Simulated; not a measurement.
# Na2Sb2F6, a composed functional: a self-consistent calculation at fixed positions

Program: an electronic-structure code (development build), plane waves with its own PAW datasets. The cell is a known structure type with other elements put in, then strained and with its atoms displaced. It was generated, and needn't be a real material.

## Input

Lengths are in Å, energies in eV and positions fractional. Keys for the starting density, mixing and convergence are left out.

```yaml
crystal:
  lattice:
    - [2.915081, 4.836014, 0.069707]
    - [-2.654618, 4.685635, -0.004189]
    - [-0.01279, -3.135983, 5.347662]
  atoms:
    - { symbol: Na, position: [0.635367, 0.573714, 0.835642] }
    - { symbol: Na, position: [0.351897, 0.38263, 0.07853] }
    - { symbol: Sb, position: [0.833863, 0.845984, 0.509361] }
    - { symbol: Sb, position: [0.140647, 0.170012, 0.474833] }
    - { symbol: F, position: [0.79505, 0.03959, 0.26994] }
    - { symbol: F, position: [0.475651, 0.812659, 0.286323] }
    - { symbol: F, position: [0.035994, 0.392256, 0.266926] }
    - { symbol: F, position: [0.179284, 0.95009, 0.68949] }
    - { symbol: F, position: [0.640879, 0.124945, 0.701836] }
    - { symbol: F, position: [0.959782, 0.568229, 0.670685] }
kpoints:
  mp_grid: { grid: [2, 2, 2], shift: [0, 0, 0] }
magnetization:
  spin_polarized: false
scf:
  occupations: { method: fermi_dirac }
hamiltonian:
  pseudopotentials: { kind: paw }
  xc:
    exchange: pbe
    correlation: pbe
    exx: { coeff: 0.284, omega: 0.2 }
basis:
  ecutwfc: 420
```

## Result

The hybrid ran on the mesh above. Its free energy and density were then corrected to a 4×4×4 mesh, by adding the change that a PBE run showed between the two meshes.

- Free energy: -20791.4055 eV per cell, -2079.1406 eV per atom (its zero depends on the PAW datasets)
- Valence electrons: 90
- k-points at the start of the run: 8
- Spin: not polarised

Electrons near each atom are the smooth valence density's integral over a sphere (radii in Å: Na 1.40, Sb 1.40, F 0.96). The spheres may overlap, only waves up to 11 Å⁻¹ are summed, and the values aren't ionic charges.

| Atom | Electrons |
|---|---|
| Na 1 | 8.32 |
| Na 2 | 8.27 |
| Sb 3 | 14.82 |
| Sb 4 | 13.86 |
| F 5 | 6.84 |
| F 6 | 6.85 |
| F 7 | 6.90 |
| F 8 | 6.88 |
| F 9 | 7.01 |
| F 10 | 6.97 |

Long-wave Fourier components of the smooth valence density, as its integral over the cell times exp(-iG·r), in electrons:

| h k l | d, Å | Re | Im |
|---|---|---|---|
| 0 0 1 | 5.368 | -23.6 | 0.38 |
| 1 0 0 | 4.744 | 10.1 | 4.89 |
| 1 1 -1 | 4.545 | 9.50 | -2.13 |
| 0 1 0 | 4.485 | 7.88 | -1.92 |
| 1 0 -1 | 4.142 | -14.3 | -2.99 |
| 1 1 0 | 4.118 | -12.5 | -0.57 |
| 0 1 -1 | 4.082 | -14.3 | -1.13 |
| 1 0 1 | 3.162 | -24.0 | -4.11 |
| 1 1 -2 | 3.053 | -22.6 | 5.21 |
| 0 1 1 | 3.031 | -23.9 | -5.40 |
| 2 1 -1 | 2.821 | 19.6 | 3.76 |
| 1 -1 0 | 2.781 | 14.5 | 6.58 |
| 1 2 -1 | 2.692 | 14.8 | -1.32 |
| 0 0 2 | 2.684 | -9.38 | -4.30 |

This state isn't known to be the ground state.
